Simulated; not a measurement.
# KZn4C3, r2SCAN: a self-consistent calculation at fixed positions

Program: an electronic-structure code (development build), plane waves with its own PAW datasets. The cell is a known structure type with other elements put in, at an estimated volume, with no exact symmetry. It was generated, and needn't be a real material.

## Input

Lengths are in Å, energies in eV and positions fractional. Keys for the starting density, mixing and convergence are left out.

```yaml
crystal:
  lattice:
    - [3.74650899, 0.00284016, -0.02030562]
    - [-1.87079487, 3.2658974, 0.00229841]
    - [-0.05883476, -2.20375456, 10.68464571]
  atoms:
    - { symbol: K, position: [0.435695, 0.969092, 0.496772] }
    - { symbol: Zn, position: [0.288219, 0.600583, 0.919091] }
    - { symbol: Zn, position: [0.669897, 0.370357, 0.084541] }
    - { symbol: Zn, position: [0.06789, 0.10601, 0.250173] }
    - { symbol: Zn, position: [0.906255, 0.774987, 0.734027] }
    - { symbol: C, position: [0.261591, 0.504405, 0.71716] }
    - { symbol: C, position: [0.723031, 0.525884, 0.297291] }
    - { symbol: C, position: [0.029035, 0.033119, 0.987504] }
kpoints:
  mp_grid: { grid: [6, 6, 2], shift: [0.0, 0.5, 0.0] }
magnetization:
  spin_polarized: false
scf:
  occupations: { method: fermi_dirac }
  lower_state_search: "off"
hamiltonian:
  pseudopotentials: { kind: paw }
  xc: r2scan
basis:
  ecutwfc: 500
```

## Result

- Free energy: -15592.1402 eV per cell, -1949.0175 eV per atom (its zero depends on the PAW datasets)
- Energy extrapolated to zero smearing: -15592.0699 eV per cell
- Valence electrons: 69
- k-points at the start of the run: 36
- Spin: not polarised

Electrons near each atom are the smooth valence density's integral over a sphere (radii in Å: K 1.40, Zn 1.40, C 1.06). The spheres may overlap, only waves up to 11 Å⁻¹ are summed, and the values aren't ionic charges.

| Atom | Electrons |
|---|---|
| K 1 | 7.87 |
| Zn 2 | 11.39 |
| Zn 3 | 11.25 |
| Zn 4 | 11.34 |
| Zn 5 | 11.41 |
| C 6 | 3.48 |
| C 7 | 3.44 |
| C 8 | 3.43 |

Long-wave Fourier components of the smooth valence density, as its integral over the cell times exp(-iG·r), in electrons:

| h k l | d, Å | Re | Im |
|---|---|---|---|
| 0 0 1 | 10.679 | 12.4 | -0.07 |
| 0 0 2 | 5.339 | -5.74 | -0.92 |
| 0 0 3 | 3.560 | 3.87 | 0.18 |
| 0 1 -1 | 3.252 | 6.27 | 2.40 |
| 1 -1 0 | 3.234 | 6.58 | -5.53 |
| 1 0 0 | 3.232 | 5.78 | -2.22 |
| 0 1 0 | 3.198 | -2.13 | 3.02 |
| 1 0 -1 | 3.195 | -3.02 | -0.77 |
| 1 -1 1 | 3.179 | -2.82 | -1.35 |
| 0 1 -2 | 3.030 | 5.14 | -2.45 |
| 1 -1 -1 | 3.017 | 5.64 | 4.95 |
| 1 0 1 | 3.001 | 5.21 | 0.97 |
| 1 0 -2 | 2.914 | -31.2 | -4.36 |
| 0 1 1 | 2.905 | -30.6 | -8.89 |

This state isn't known to be the ground state.
